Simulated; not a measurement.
# Bi3Se4, PBE: a self-consistent calculation at fixed positions

Program: an electronic-structure code (development build), plane waves with its own PAW datasets. The cell is strained, with displaced atoms. It was generated, and needn't be a real material.

## Input

Lengths are in Å, energies in eV and positions fractional. Keys for the starting density, mixing and convergence are left out.

```yaml
crystal:
  lattice:
    - [4.210467, 0.021646, -0.033625]
    - [-2.086487, 3.619263, -8.3e-05]
    - [-2.206287, 1.136951, 13.354936]
  atoms:
    - { symbol: Bi, position: [0.045679, 0.031383, 0.002596] }
    - { symbol: Bi, position: [0.397782, 0.553729, 0.285463] }
    - { symbol: Bi, position: [0.57273, 0.428779, 0.705069] }
    - { symbol: Se, position: [0.110884, 0.851137, 0.40984] }
    - { symbol: Se, position: [0.850822, 0.105445, 0.587528] }
    - { symbol: Se, position: [0.292243, 0.716216, 0.866761] }
    - { symbol: Se, position: [0.742197, 0.303223, 0.138603] }
kpoints:
  mp_grid: { grid: [5, 5, 2], shift: [0.0, 0.0, 0.5] }
magnetization:
  spin_polarized: false
scf:
  occupations: { method: fermi_dirac }
  lower_state_search: "off"
hamiltonian:
  pseudopotentials: { kind: paw }
  xc: pbe
basis:
  ecutwfc: 420
```

## Result

- Free energy: -59067.9866 eV per cell, -8438.2838 eV per atom (its zero depends on the PAW datasets)
- Energy extrapolated to zero smearing: -59067.9351 eV per cell
- Valence electrons: 109
- k-points at the start of the run: 25
- Spin: not polarised

Electrons near each atom are the smooth valence density's integral over a sphere (radii in Å: Bi 1.40, Se 1.40). The spheres may overlap, only waves up to 11 Å⁻¹ are summed, and the values aren't ionic charges.

| Atom | Electrons |
|---|---|
| Bi 1 | 12.63 |
| Bi 2 | 12.64 |
| Bi 3 | 12.64 |
| Se 4 | 14.83 |
| Se 5 | 14.86 |
| Se 6 | 14.91 |
| Se 7 | 14.96 |

Long-wave Fourier components of the smooth valence density, as its integral over the cell times exp(-iG·r), in electrons:

| h k l | d, Å | Re | Im |
|---|---|---|---|
| 0 0 1 | 13.342 | 1.20 | -1.02 |
| 0 0 2 | 6.671 | -0.71 | -1.36 |
| 0 0 3 | 4.447 | 6.06 | 1.96 |
| 1 0 0 | 3.637 | 5.79 | -1.69 |
| 0 1 0 | 3.618 | 2.16 | -0.07 |
| 1 -1 -1 | 3.614 | -1.13 | -0.94 |
| 1 0 -1 | 3.610 | -2.76 | -0.28 |
| 0 1 1 | 3.566 | -6.63 | -0.05 |
| 1 -1 0 | 3.562 | -2.90 | 0.62 |
| 0 1 -1 | 3.422 | -3.54 | -5.13 |
| 1 -1 -2 | 3.419 | -2.27 | 0.08 |
| 1 0 1 | 3.415 | -4.25 | -8.05 |
| 1 0 -2 | 3.351 | -13.4 | -1.12 |
| 0 0 4 | 3.336 | -18.8 | 1.58 |

This state isn't known to be the ground state.
